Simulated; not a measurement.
# P16Y16, a composed functional: a self-consistent calculation at fixed positions

Program: an electronic-structure code (development build), plane waves with its own PAW datasets. The cell is disordered. It was generated, and needn't be a real material.

## Input

Lengths are in Å, energies in eV and positions fractional. Keys for the starting density, mixing and convergence are left out.

```yaml
crystal:
  lattice:
    - [10.214485, 0.253334, -0.859631]
    - [-0.544779, 7.189015, -0.558897]
    - [-0.264515, -0.47293, 10.188941]
  atoms:
    - { symbol: P, position: [0.622514, 0.73269, 0.3968] }
    - { symbol: P, position: [0.666778, 0.558217, 0.913402] }
    - { symbol: P, position: [0.075419, 0.86796, 0.669176] }
    - { symbol: P, position: [0.107148, 0.616627, 0.519316] }
    - { symbol: P, position: [0.405354, 0.711962, 0.299192] }
    - { symbol: P, position: [0.96304, 0.61621, 0.740881] }
    - { symbol: P, position: [0.316377, 0.580161, 0.044761] }
    - { symbol: P, position: [0.715378, 0.272008, 0.974214] }
    - { symbol: P, position: [0.50467, 0.456578, 0.406951] }
    - { symbol: P, position: [0.217122, 0.876115, 0.464533] }
    - { symbol: P, position: [0.991859, 0.793095, 0.38052] }
    - { symbol: P, position: [0.569587, 0.807777, 0.83795] }
    - { symbol: P, position: [0.563118, 0.117684, 0.19437] }
    - { symbol: P, position: [0.451274, 0.451256, 0.900428] }
    - { symbol: P, position: [0.681276, 0.289594, 0.375934] }
    - { symbol: P, position: [0.013534, 0.932724, 0.968083] }
    - { symbol: "Y", position: [0.536372, 0.152047, 0.744555] }
    - { symbol: "Y", position: [0.581508, 0.491798, 0.157294] }
    - { symbol: "Y", position: [0.739095, 0.899641, 0.069211] }
    - { symbol: "Y", position: [0.968976, 0.206215, 0.212695] }
    - { symbol: "Y", position: [0.809771, 0.927654, 0.763093] }
    - { symbol: "Y", position: [0.233691, 0.606266, 0.77692] }
    - { symbol: "Y", position: [0.381724, 0.941158, 0.995281] }
    - { symbol: "Y", position: [0.190985, 0.25955, 0.52935] }
    - { symbol: "Y", position: [0.705841, 0.493232, 0.640099] }
    - { symbol: "Y", position: [0.169257, 0.185195, 0.840457] }
    - { symbol: "Y", position: [0.276429, 0.353019, 0.238525] }
    - { symbol: "Y", position: [0.881916, 0.107882, 0.499584] }
    - { symbol: "Y", position: [0.162401, 0.822133, 0.187778] }
    - { symbol: "Y", position: [0.451397, 0.082638, 0.420713] }
    - { symbol: "Y", position: [0.933628, 0.541004, 0.000501] }
    - { symbol: "Y", position: [0.442451, 0.733861, 0.586286] }
kpoints:
  mp_grid: { grid: [2, 3, 2], shift: [0.5, 0.0, 0.5] }
magnetization:
  spin_polarized: false
scf:
  occupations: { method: fermi_dirac, width: 0.0561 }
  lower_state_search: "off"
hamiltonian:
  pseudopotentials: { kind: paw }
  xc: { exchange: r2scan, correlation: pbe }
basis:
  ecutwfc: 500
```

## Result

- Free energy: -73907.1565 eV per cell, -2309.5986 eV per atom (its zero depends on the PAW datasets)
- Energy extrapolated to zero smearing: -73907.0394 eV per cell
- Valence electrons: 256
- k-points at the start of the run: 6
- Spin: not polarised

Electrons near each atom are the smooth valence density's integral over a sphere (radii in Å: P 1.39, Y 1.40). The spheres may overlap, only waves up to 11 Å⁻¹ are summed, and the values aren't ionic charges.

| Atom | Electrons |
|---|---|
| P 1 | 4.62 |
| P 2 | 5.04 |
| P 3 | 4.74 |
| P 4 | 4.80 |
| P 5 | 4.81 |
| P 6 | 4.67 |
| P 7 | 4.79 |
| P 8 | 4.68 |
| P 9 | 5.05 |
| P 10 | 4.80 |
| P 11 | 4.55 |
| P 12 | 4.90 |
| P 13 | 4.72 |
| P 14 | 4.78 |
| P 15 | 4.81 |
| P 16 | 4.53 |
| Y 17 | 8.92 |
| Y 18 | 9.04 |
| Y 19 | 8.93 |
| Y 20 | 8.80 |
| Y 21 | 8.92 |
| Y 22 | 9.05 |
| Y 23 | 8.91 |
| Y 24 | 8.95 |
| Y 25 | 8.88 |
| Y 26 | 8.84 |
| Y 27 | 8.92 |
| Y 28 | 8.88 |
| Y 29 | 8.98 |
| Y 30 | 9.03 |
| Y 31 | 8.85 |
| Y 32 | 9.08 |

Long-wave Fourier components of the smooth valence density, as its integral over the cell times exp(-iG·r), in electrons:

| h k l | d, Å | Re | Im |
|---|---|---|---|
| 1 0 0 | 10.173 | -14.5 | -8.14 |
| 0 0 1 | 10.058 | 3.51 | 4.12 |
| 1 0 -1 | 7.612 | 9.68 | 4.31 |
| 0 1 0 | 7.166 | 4.13 | 5.13 |
| 1 0 1 | 6.768 | -4.16 | 12.0 |
| 0 1 -1 | 6.222 | 6.09 | 9.30 |
| 1 -1 0 | 6.026 | 5.77 | 1.64 |
| 1 1 0 | 5.704 | 11.7 | 1.80 |
| 0 1 1 | 5.514 | -14.5 | 8.24 |
| 1 1 -1 | 5.360 | -2.14 | 15.5 |
| 1 -1 1 | 5.257 | -0.25 | -4.92 |
| 2 0 0 | 5.087 | 0.99 | -8.42 |
| 1 -1 -1 | 5.086 | -1.39 | -1.95 |
| 0 0 2 | 5.029 | 1.32 | -2.80 |

This state isn't known to be the ground state.
